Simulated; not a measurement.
# Bi2Cs6, r2SCAN: a self-consistent calculation at fixed positions

Program: an electronic-structure code (development build), plane waves with its own PAW datasets. The cell is a slab in vacuum. It was generated, and needn't be a real material.

## Input

Lengths are in Å, energies in eV and positions fractional. Keys for the starting density, mixing and convergence are left out.

```yaml
crystal:
  lattice:
    - [13.159666, 0.0, 0.0]
    - [1.766103, -6.403376, 0.0]
    - [0.0, 0.0, 21.43389022]
  atoms:
    - { symbol: Bi, position: [0.253791, 0.654047, 0.39656824] }
    - { symbol: Bi, position: [0.792303, 0.419174, 0.46723041] }
    - { symbol: Cs, position: [0.354576, 0.141008, 0.5027064] }
    - { symbol: Cs, position: [0.916434, 0.283385, 0.60343177] }
    - { symbol: Cs, position: [0.730065, 0.982152, 0.55827744] }
    - { symbol: Cs, position: [0.282797, 0.702303, 0.59368991] }
    - { symbol: Cs, position: [0.022715, 0.786793, 0.48735392] }
    - { symbol: Cs, position: [0.561975, 0.552287, 0.5230542] }
kpoints:
  mp_grid: { grid: [2, 3, 1], shift: [0.5, 0.5, 0.0] }
magnetization:
  spin_polarized: false
scf:
  occupations: { method: fermi_dirac }
  lower_state_search: "off"
hamiltonian:
  pseudopotentials: { kind: paw }
  xc: r2scan
efield:
  axis: 3
  dipole_correction: true
basis:
  ecutwfc: 500
```

## Result

- Free energy: -58934.8527 eV per cell, -7366.8566 eV per atom (its zero depends on the PAW datasets)
- Energy extrapolated to zero smearing: -58934.6443 eV per cell
- Valence electrons: 84
- k-points at the start of the run: 3
- Spin: not polarised

Electrons near each atom are the smooth valence density's integral over a sphere (radii in Å: Bi 1.40, Cs 1.40). The spheres may overlap, only waves up to 11 Å⁻¹ are summed, and the values aren't ionic charges.

| Atom | Electrons |
|---|---|
| Bi 1 | 12.76 |
| Bi 2 | 12.91 |
| Cs 3 | 6.67 |
| Cs 4 | 6.70 |
| Cs 5 | 6.69 |
| Cs 6 | 6.68 |
| Cs 7 | 6.68 |
| Cs 8 | 6.72 |

Long-wave Fourier components of the smooth valence density, as its integral over the cell times exp(-iG·r), in electrons:

| h k l | d, Å | Re | Im |
|---|---|---|---|
| 0 0 1 | 21.434 | -74.8 | 1.73 |
| 1 0 0 | 12.686 | 3.45 | -0.81 |
| 1 0 1 | 10.917 | -9.56 | -1.30 |
| 1 0 -1 | 10.917 | 4.78 | -2.39 |
| 0 0 2 | 10.717 | 51.8 | -2.18 |
| 1 0 2 | 8.187 | 10.4 | 8.39 |
| 1 0 -2 | 8.187 | -10.6 | 7.81 |
| 0 0 3 | 7.145 | -25.8 | 1.37 |
| 1 1 0 | 6.447 | 22.1 | -3.33 |
| 0 1 0 | 6.403 | -16.2 | 8.39 |
| 2 0 0 | 6.343 | -24.1 | 14.0 |
| 1 0 3 | 6.225 | -5.97 | -16.9 |
| 1 0 -3 | 6.225 | 11.0 | -11.3 |
| 1 1 1 | 6.174 | -14.1 | 1.20 |

This state isn't known to be the ground state.
